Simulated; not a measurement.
# GeS4SrLi2, PBE: a self-consistent calculation at fixed positions

Program: an electronic-structure code (development build), plane waves with its own PAW datasets. The cell is strained, with displaced atoms. It was generated, and needn't be a real material.

## Input

Lengths are in Å, energies in eV and positions fractional. Keys for the starting density, mixing and convergence are left out.

```yaml
crystal:
  lattice:
    - [-3.250774, 3.416885, 3.752763]
    - [3.382704, -3.495837, 3.930752]
    - [3.137538, 3.382601, -3.8194]
  atoms:
    - { symbol: Ge, position: [0.481049, 0.500849, 0.018003] }
    - { symbol: S, position: [0.189667, 0.551513, 0.982878] }
    - { symbol: S, position: [0.471179, 0.472782, 0.621562] }
    - { symbol: S, position: [0.588601, 0.168756, 0.032848] }
    - { symbol: S, position: [0.919932, 0.884373, 0.434319] }
    - { symbol: Sr, position: [0.044548, 0.030093, 0.026291] }
    - { symbol: Li, position: [0.720191, 0.232914, 0.450596] }
    - { symbol: Li, position: [0.270594, 0.760522, 0.492793] }
kpoints:
  mp_grid: { grid: [4, 4, 4], shift: [0.5, 0.0, 0.0] }
magnetization:
  spin_polarized: false
scf:
  occupations: { method: gaussian, width: 0.1993 }
  lower_state_search: "off"
hamiltonian:
  pseudopotentials: { kind: paw }
  xc: pbe
basis:
  ecutwfc: 420
```

## Result

- Free energy: -11863.9907 eV per cell, -1482.9988 eV per atom (its zero depends on the PAW datasets)
- Energy extrapolated to zero smearing: -11863.9907 eV per cell
- Valence electrons: 54
- k-points at the start of the run: 32
- Spin: not polarised

Electrons near each atom are the smooth valence density's integral over a sphere (radii in Å: Ge 1.40, S 1.32, Sr 1.40, Li 1.40). The spheres may overlap, only waves up to 11 Å⁻¹ are summed, and the values aren't ionic charges.

| Atom | Electrons |
|---|---|
| Ge 1 | 13.73 |
| S 2 | 5.89 |
| S 3 | 5.38 |
| S 4 | 5.37 |
| S 5 | 5.30 |
| Sr 6 | 7.99 |
| Li 7 | 2.89 |
| Li 8 | 2.70 |

Long-wave Fourier components of the smooth valence density, as its integral over the cell times exp(-iG·r), in electrons:

| h k l | d, Å | Re | Im |
|---|---|---|---|
| 0 1 -1 | 5.138 | -7.20 | -0.76 |
| 0 1 0 | 5.053 | -7.61 | -1.56 |
| 1 0 0 | 5.041 | -8.34 | -3.79 |
| 1 0 -1 | 4.887 | -9.29 | -3.00 |
| 1 -1 0 | 4.783 | 16.0 | 1.05 |
| 0 0 1 | 4.626 | 15.1 | -2.40 |
| 1 1 -1 | 3.840 | 7.34 | 2.42 |
| 1 -1 1 | 3.398 | 7.99 | 2.49 |
| 1 -1 -1 | 3.257 | 9.85 | 2.31 |
| 0 2 -1 | 3.052 | 16.5 | -9.93 |
| 1 1 0 | 2.970 | 20.5 | 7.86 |
| 2 0 -1 | 2.940 | 12.9 | -6.18 |
| 1 1 -2 | 2.939 | 17.9 | 9.82 |
| 1 -2 1 | 2.871 | -4.25 | -4.95 |

This state isn't known to be the ground state.
